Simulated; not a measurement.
# Ba, r2SCAN: a self-consistent calculation at fixed positions

Program: an electronic-structure code (development build), plane waves with its own PAW datasets. The cell is a known structure type with other elements put in, at an estimated volume. It was generated, and needn't be a real material.

## Input

Lengths are in Å, energies in eV and positions fractional. Keys for the starting density, mixing and convergence are left out.

```yaml
crystal:
  lattice:
    - [0.0, 3.198473, 3.198473]
    - [3.198473, 0.0, 3.198473]
    - [3.198473, 3.198473, 0.0]
  atoms:
    - { symbol: Ba, position: [0.0, 0.0, 0.0] }
kpoints:
  mp_grid: { grid: [5, 5, 5], shift: [0.0, 0.0, 0.0] }
magnetization:
  spin_polarized: false
scf:
  occupations: { method: cold, width: 0.0133 }
  lower_state_search: "off"
hamiltonian:
  pseudopotentials: { kind: paw }
  xc: r2scan
basis:
  ecutwfc: 500
```

## Result

- Free energy: -5964.4393 eV per cell, -5964.4393 eV per atom (its zero depends on the PAW datasets)
- Energy extrapolated to zero smearing: -5964.4393 eV per cell
- Valence electrons: 10
- k-points at the start of the run: 10
- Spin: not polarised

Electrons near each atom are the smooth valence density's integral over a sphere (radii in Å: Ba 1.40). The spheres may overlap, only waves up to 11 Å⁻¹ are summed, and the values aren't ionic charges.

| Atom | Electrons |
|---|---|
| Ba 1 | 7.31 |

Long-wave Fourier components of the smooth valence density, as its integral over the cell times exp(-iG·r), in electrons:

| h k l | d, Å | Re | Im |
|---|---|---|---|
| 0 1 0 | 3.693 | 4.55 | 0.00 |
| 1 0 0 | 3.693 | 4.55 | 0.00 |
| 1 1 1 | 3.693 | 4.55 | 0.00 |
| 0 0 1 | 3.693 | 4.55 | 0.00 |
| 0 1 1 | 3.199 | 3.86 | 0.00 |
| 1 0 1 | 3.199 | 3.86 | 0.00 |
| 1 1 0 | 3.199 | 3.86 | 0.00 |
| 1 1 2 | 2.262 | 1.70 | 0.00 |
| 1 2 1 | 2.262 | 1.70 | 0.00 |
| 1 -1 0 | 2.262 | 1.70 | 0.00 |
| 2 1 1 | 2.262 | 1.70 | 0.00 |
| 0 1 -1 | 2.262 | 1.70 | 0.00 |
| 1 0 -1 | 2.262 | 1.70 | 0.00 |
| 0 1 2 | 1.929 | 0.79 | 0.00 |

This state isn't known to be the ground state.
